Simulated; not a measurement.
# Mn2Se2, r2SCAN: a self-consistent calculation at fixed positions

Program: an electronic-structure code (development build), plane waves with its own PAW datasets. The cell is a known structure type with other elements put in, at an estimated volume. It was generated, and needn't be a real material.

## Input

Lengths are in Å, energies in eV and positions fractional. Keys for the starting density, mixing and convergence are left out.

```yaml
crystal:
  lattice:
    - [5.46087806, 2.73043903, 2.73043903]
    - [2.73043903, 5.46087806, 2.73043903]
    - [2.73043903, 2.73043903, 5.46087806]
  atoms:
    - { symbol: Mn, position: [0.0, 0.0, 0.0], spin: 5.0 }
    - { symbol: Mn, position: [0.5, 0.5, 0.5], spin: -5.0 }
    - { symbol: Se, position: [0.25, 0.25, 0.25] }
    - { symbol: Se, position: [0.75, 0.75, 0.75] }
kpoints:
  mp_grid: { grid: [6, 6, 6], shift: [0.0, 0.0, 0.0] }
magnetization:
  spin_polarized: true
scf:
  occupations: { method: fermi_dirac }
hamiltonian:
  pseudopotentials: { kind: paw }
  xc: r2scan
basis:
  ecutwfc: 500
```

## Result

- Free energy: -18767.8442 eV per cell, -4691.9611 eV per atom (its zero depends on the PAW datasets)
- Energy extrapolated to zero smearing: -18767.8442 eV per cell
- Valence electrons: 62
- k-points at the start of the run: 32
- Spin: collinear
- Total spin moment of the cell: about 0.0 μB

Electrons near each atom are the smooth valence density's integral over a sphere (radii in Å: Mn 1.40, Se 1.40). The spheres may overlap, only waves up to 11 Å⁻¹ are summed, and the values aren't ionic charges. The spin moments are the program's own, from other spheres that don't overlap.

| Atom | Electrons | Spin moment, μB |
|---|---|---|
| Mn 1 | 13.82 | 4.40 |
| Mn 2 | 13.82 | -4.40 |
| Se 3 | 15.22 | 0.00 |
| Se 4 | 15.22 | 0.00 |

Long-wave Fourier components of the smooth valence density, as its integral over the cell times exp(-iG·r), in electrons:

| h k l | d, Å | Re | Im |
|---|---|---|---|
| 0 1 1 | 3.153 | -1.40 | 0.00 |
| 1 0 1 | 3.153 | -1.40 | 0.00 |
| 1 1 0 | 3.153 | -1.40 | 0.00 |
| 2 2 2 | 3.153 | -1.39 | 0.00 |
| 1 1 2 | 2.730 | 39.9 | 0.00 |
| 1 2 1 | 2.730 | 39.9 | 0.00 |
| 2 1 1 | 2.730 | 39.9 | 0.00 |
| 0 1 -1 | 1.931 | 29.6 | 0.00 |
| 1 0 -1 | 1.931 | 29.6 | 0.00 |
| 1 -1 0 | 1.931 | 29.6 | 0.00 |
| 3 2 3 | 1.931 | 29.6 | 0.00 |
| 3 3 2 | 1.931 | 29.6 | 0.00 |
| 2 3 3 | 1.931 | 29.6 | 0.00 |
| 3 2 1 | 1.647 | -0.27 | 0.00 |

This state isn't known to be the ground state.
